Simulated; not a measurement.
# Sb2Fe2F4O4Si2LaPd2, a composed functional: a self-consistent calculation at fixed positions

Program: an electronic-structure code (development build), plane waves with its own PAW datasets. The cell is a stack of two films. It was generated, and needn't be a real material.

## Input

Lengths are in Å, energies in eV and positions fractional. Keys for the starting density, mixing and convergence are left out.

```yaml
crystal:
  lattice:
    - [6.884433, -0.010282, -0.023358]
    - [1.622192, -4.4387, -0.008423]
    - [-0.032106, 0.006286, 9.46547]
  atoms:
    - { symbol: Sb, position: [0.634556, 0.974885, 0.389828] }
    - { symbol: Sb, position: [0.844817, 0.500916, 0.093486] }
    - { symbol: Fe, position: [0.243, 0.712811, 0.238532] }
    - { symbol: Fe, position: [0.002366, 0.351273, 0.537386] }
    - { symbol: F, position: [0.2531, 0.024319, 0.059629] }
    - { symbol: F, position: [0.435539, 0.425614, 0.117726] }
    - { symbol: F, position: [0.23166, 0.42927, 0.414058] }
    - { symbol: F, position: [0.023027, 0.049092, 0.365077] }
    - { symbol: O, position: [0.044243, 0.662414, 0.07811] }
    - { symbol: O, position: [0.645321, 0.848275, 0.105859] }
    - { symbol: O, position: [0.436522, 0.796046, 0.407182] }
    - { symbol: O, position: [0.829187, 0.573554, 0.376267] }
    - { symbol: Si, position: [0.297533, 0.898937, 0.735369] }
    - { symbol: Si, position: [0.914185, 0.086451, 0.809682] }
    - { symbol: La, position: [0.278665, 0.387424, 0.923047] }
    - { symbol: Pd, position: [0.684234, 0.667787, 0.837442] }
    - { symbol: Pd, position: [0.552736, 0.262571, 0.689269] }
kpoints:
  mp_grid: { grid: [3, 4, 2], shift: [0.5, 0.0, 0.5] }
magnetization:
  spin_polarized: false
scf:
  occupations: { method: fermi_dirac }
  lower_state_search: "off"
hamiltonian:
  pseudopotentials: { kind: paw }
  xc: { exchange: { b88: 0.15, rpw86: 0.85 }, correlation: pbe }
basis:
  ecutwfc: 420
```

## Result

- Free energy: -49228.6018 eV per cell, -2895.8001 eV per atom (its zero depends on the PAW datasets)
- Energy extrapolated to zero smearing: -49228.3145 eV per cell
- Valence electrons: 169
- k-points at the start of the run: 12
- Spin: not polarised

Electrons near each atom are the smooth valence density's integral over a sphere (radii in Å: Sb 1.40, Fe 1.40, F 0.96, O 0.95, Si 1.40, La 1.40, Pd 1.40). The spheres may overlap, only waves up to 11 Å⁻¹ are summed, and the values aren't ionic charges.

| Atom | Electrons |
|---|---|
| Sb 1 | 13.44 |
| Sb 2 | 14.11 |
| Fe 3 | 15.34 |
| Fe 4 | 15.14 |
| F 5 | 6.70 |
| F 6 | 6.75 |
| F 7 | 6.62 |
| F 8 | 6.63 |
| O 9 | 5.85 |
| O 10 | 5.75 |
| O 11 | 5.64 |
| O 12 | 5.65 |
| Si 13 | 3.06 |
| Si 14 | 2.99 |
| La 15 | 8.43 |
| Pd 16 | 17.19 |
| Pd 17 | 17.15 |

Long-wave Fourier components of the smooth valence density, as its integral over the cell times exp(-iG·r), in electrons:

| h k l | d, Å | Re | Im |
|---|---|---|---|
| 0 0 1 | 9.465 | 0.87 | -16.1 |
| 1 0 0 | 6.463 | -7.23 | 4.88 |
| 1 0 -1 | 5.352 | 13.7 | 13.8 |
| 1 0 1 | 5.322 | -23.4 | -15.8 |
| 0 0 2 | 4.733 | 1.65 | 4.35 |
| 1 1 0 | 4.441 | -18.7 | -6.18 |
| 0 1 0 | 4.436 | -22.8 | 5.84 |
| 1 1 -1 | 4.029 | -1.74 | 2.35 |
| 0 1 -1 | 4.019 | -36.0 | 23.3 |
| 0 1 1 | 4.015 | 12.3 | 15.5 |
| 1 1 1 | 4.012 | 0.97 | -7.31 |
| 1 0 -2 | 3.829 | 27.7 | 2.60 |
| 1 0 2 | 3.808 | 15.4 | -6.28 |
| 1 1 -2 | 3.247 | -33.5 | -4.34 |

This state isn't known to be the ground state.
